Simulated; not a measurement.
# Mo2O8Ag4, PBE: a self-consistent calculation at fixed positions

Program: an electronic-structure code (development build), plane waves with its own PAW datasets. The cell is a slab in vacuum. It was generated, and needn't be a real material.

## Input

Lengths are in Å, energies in eV and positions fractional. Keys for the starting density, mixing and convergence are left out.

```yaml
crystal:
  lattice:
    - [6.772319, 0.0, 0.0]
    - [3.057089, 11.155986, 0.0]
    - [0.0, 0.0, 14.798378]
  atoms:
    - { symbol: Mo, position: [0.882015, 0.763753, 0.081029] }
    - { symbol: Mo, position: [0.661161, 0.152032, 0.03984] }
    - { symbol: O, position: [0.614352, 0.313251, 0.012413] }
    - { symbol: O, position: [0.593916, 0.816605, 0.024029] }
    - { symbol: O, position: [0.435026, 0.069436, 0.116564] }
    - { symbol: O, position: [0.074593, 0.319341, 0.033394] }
    - { symbol: O, position: [0.925616, 0.107046, 0.115601] }
    - { symbol: O, position: [0.980309, 0.584342, 0.120069] }
    - { symbol: O, position: [0.407096, 0.577528, 0.105183] }
    - { symbol: O, position: [0.075504, 0.814911, 0.034042] }
    - { symbol: Ag, position: [0.721474, 0.47986, 0.074476] }
    - { symbol: Ag, position: [0.259802, 0.469812, 0.068997] }
    - { symbol: Ag, position: [0.267184, 0.949465, 0.070894] }
    - { symbol: Ag, position: [0.133662, 0.222735, 0.166834] }
kpoints:
  mp_grid: { grid: [3, 2, 1], shift: [0.5, 0.0, 0.0] }
magnetization:
  spin_polarized: false
scf:
  occupations: { method: fermi_dirac }
  lower_state_search: "off"
hamiltonian:
  pseudopotentials: { kind: paw }
  xc: pbe
basis:
  ecutwfc: 420
```

## Result

- Free energy: -44793.1082 eV per cell, -3199.5077 eV per atom (its zero depends on the PAW datasets)
- Energy extrapolated to zero smearing: -44792.8475 eV per cell
- Valence electrons: 152
- k-points at the start of the run: 4
- Spin: not polarised

Electrons near each atom are the smooth valence density's integral over a sphere (radii in Å: Mo 1.40, O 0.95, Ag 1.40). The spheres may overlap, only waves up to 11 Å⁻¹ are summed, and the values aren't ionic charges.

| Atom | Electrons |
|---|---|
| Mo 1 | 12.90 |
| Mo 2 | 12.44 |
| O 3 | 5.53 |
| O 4 | 5.41 |
| O 5 | 5.43 |
| O 6 | 5.33 |
| O 7 | 5.44 |
| O 8 | 5.47 |
| O 9 | 5.50 |
| O 10 | 5.68 |
| Ag 11 | 17.78 |
| Ag 12 | 18.11 |
| Ag 13 | 17.82 |
| Ag 14 | 17.80 |

Long-wave Fourier components of the smooth valence density, as the integral over the cell of the density times exp(-iG·r), in electrons:

| h k l | d, Å | Re | Im |
|---|---|---|---|
| 0 0 1 | 14.798 | 126 | -69.7 |
| 0 1 0 | 11.156 | -7.38 | -16.1 |
| 0 1 1 | 8.908 | -19.1 | -5.22 |
| 0 1 -1 | 8.908 | 4.31 | -11.1 |
| 0 0 2 | 7.399 | 66.0 | -103 |
| 1 0 0 | 6.532 | 9.71 | -12.5 |
| 1 1 0 | 6.425 | -6.19 | -8.18 |
| 0 1 2 | 6.166 | -15.3 | 13.1 |
| 0 1 -2 | 6.166 | 2.77 | -0.88 |
| 1 0 1 | 5.975 | -9.92 | -17.1 |
| 1 0 -1 | 5.975 | 16.1 | 5.97 |
| 1 1 1 | 5.894 | -11.2 | 7.03 |
| 1 1 -1 | 5.894 | 10.1 | -10.7 |
| 0 2 0 | 5.578 | 9.93 | 3.07 |

This state isn't known to be the ground state.
